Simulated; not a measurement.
# Mo6Ge2, PBEsol with spin-orbit coupling: a self-consistent calculation at fixed positions

Program: an electronic-structure code (development build), plane waves with its own PAW datasets. The cell is a known structure type with other elements put in, then strained and with its atoms displaced. It was generated, and needn't be a real material.

## Input

Lengths are in Å, energies in eV and positions fractional. Keys for the starting density, mixing and convergence are left out.

```yaml
crystal:
  lattice:
    - [5.028377, -0.002964, -0.006408]
    - [-0.002964, 5.012291, 0.001259]
    - [-0.006408, 0.001259, 5.013474]
  atoms:
    - { symbol: Mo, position: [0.266166, 0.979563, 0.500749], spin: 2, spin_axis: [-0.00128, 0.00025, 1.0] }
    - { symbol: Mo, position: [0.508979, 0.746986, 0.995879], spin: 2, spin_axis: [-0.00128, 0.00025, 1.0] }
    - { symbol: Mo, position: [0.751301, 0.009825, 0.481648], spin: 2, spin_axis: [-0.00128, 0.00025, 1.0] }
    - { symbol: Mo, position: [0.504631, 0.256718, 0.990282], spin: 2, spin_axis: [-0.00128, 0.00025, 1.0] }
    - { symbol: Mo, position: [0.996653, 0.500144, 0.762602], spin: 2, spin_axis: [-0.00128, 0.00025, 1.0] }
    - { symbol: Mo, position: [0.991587, 0.504511, 0.255958], spin: 2, spin_axis: [-0.00128, 0.00025, 1.0] }
    - { symbol: Ge, position: [0.988085, 0.989421, 0.992337] }
    - { symbol: Ge, position: [0.491869, 0.498117, 0.506289] }
kpoints:
  mp_grid: { grid: [4, 4, 4], shift: [0.0, 0.5, 0.0] }
magnetization:
  noncollinear: true
  spin_orbit: true
scf:
  occupations: { method: fermi_dirac }
hamiltonian:
  pseudopotentials: { kind: paw_fr }
  xc: pbesol
basis:
  ecutwfc: 420
```

## Result

- Free energy: -37899.8843 eV per cell, -4737.4855 eV per atom (its zero depends on the PAW datasets)
- Energy extrapolated to zero smearing: -37899.8048 eV per cell
- Valence electrons: 112
- k-points at the start of the run: 64
- Spin: spinor wavefunctions, with every site's spin moment under 0.01 μB

Electrons near each atom are the smooth valence density's integral over a sphere (radii in Å: Mo 1.40, Ge 1.40). The spheres may overlap, only waves up to 11 Å⁻¹ are summed, and the values aren't ionic charges.

| Atom | Electrons |
|---|---|
| Mo 1 | 12.76 |
| Mo 2 | 12.79 |
| Mo 3 | 12.78 |
| Mo 4 | 12.77 |
| Mo 5 | 12.78 |
| Mo 6 | 12.76 |
| Ge 7 | 13.29 |
| Ge 8 | 13.32 |

Long-wave Fourier components of the smooth valence density, as its integral over the cell times exp(-iG·r), in electrons:

| h k l | d, Å | Re | Im |
|---|---|---|---|
| 1 0 0 | 5.028 | -1.05 | 2.13 |
| 0 0 1 | 5.013 | 0.51 | 0.76 |
| 0 1 0 | 5.012 | -0.83 | 1.73 |
| 1 0 -1 | 3.555 | 2.92 | 2.85 |
| 1 -1 0 | 3.552 | 1.28 | -0.24 |
| 1 1 0 | 3.548 | 4.09 | 1.71 |
| 1 0 1 | 3.546 | 5.61 | 1.40 |
| 0 1 1 | 3.546 | 2.67 | -0.70 |
| 0 1 -1 | 3.544 | 1.73 | 1.15 |
| 1 -1 -1 | 2.901 | 1.78 | -1.33 |
| 1 1 -1 | 2.898 | -1.35 | -0.04 |
| 1 -1 1 | 2.895 | 3.17 | 0.46 |
| 1 1 1 | 2.894 | -0.33 | 1.58 |
| 2 0 0 | 2.514 | 29.8 | 3.40 |

This state isn't known to be the ground state.
